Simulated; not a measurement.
# TeLa, a composed functional: a self-consistent calculation at fixed positions

Program: an electronic-structure code (development build), plane waves with its own PAW datasets. The cell matches entry 1537884 of the Crystallography Open Database, at 0.961 times its volume per atom.

## Input

Lengths are in Å, energies in eV and positions fractional. Keys for the starting density, mixing and convergence are left out.

```yaml
crystal:
  lattice:
    - [0.0, 3.16894455, 3.16894455]
    - [3.16894455, 0.0, 3.16894455]
    - [3.16894455, 3.16894455, 0.0]
  atoms:
    - { symbol: Te, position: [0.5, 0.5, 0.5] }
    - { symbol: La, position: [0.0, 0.0, 0.0] }
kpoints:
  mp_grid: { grid: [5, 5, 5], shift: [0.0, 0.0, 0.0] }
magnetization:
  spin_polarized: false
scf:
  occupations: { method: fermi_dirac, width: 0.0601 }
  lower_state_search: "off"
hamiltonian:
  pseudopotentials: { kind: paw }
  xc: { exchange: b88, correlation: pbe }
basis:
  ecutwfc: 420
```

## Result

- Free energy: -13278.9468 eV per cell, -6639.4734 eV per atom (its zero depends on the PAW datasets)
- Energy extrapolated to zero smearing: -13278.9356 eV per cell
- Valence electrons: 27
- k-points at the start of the run: 10
- Spin: not polarised

Electrons near each atom are the smooth valence density's integral over a sphere (radii in Å: Te 1.40, La 1.40). The spheres may overlap, only waves up to 11 Å⁻¹ are summed, and the values aren't ionic charges.

| Atom | Electrons |
|---|---|
| Te 1 | 14.30 |
| La 2 | 8.26 |

Long-wave Fourier components of the smooth valence density, as its integral over the cell times exp(-iG·r), in electrons:

| h k l | d, Å | Re | Im |
|---|---|---|---|
| 0 0 1 | 3.659 | -5.65 | 0.00 |
| 0 1 0 | 3.659 | -5.65 | 0.00 |
| 1 0 0 | 3.659 | -5.65 | 0.00 |
| 1 1 1 | 3.659 | -5.65 | 0.00 |
| 0 1 1 | 3.169 | 14.2 | 0.00 |
| 1 0 1 | 3.169 | 14.2 | 0.00 |
| 1 1 0 | 3.169 | 14.2 | 0.00 |
| 1 1 2 | 2.241 | 9.01 | 0.00 |
| 1 2 1 | 2.241 | 9.01 | 0.00 |
| 1 -1 0 | 2.241 | 9.01 | 0.00 |
| 2 1 1 | 2.241 | 9.01 | 0.00 |
| 0 1 -1 | 2.241 | 9.01 | 0.00 |
| 1 0 -1 | 2.241 | 9.01 | 0.00 |
| 2 2 1 | 1.911 | -4.37 | 0.00 |

This state isn't known to be the ground state.
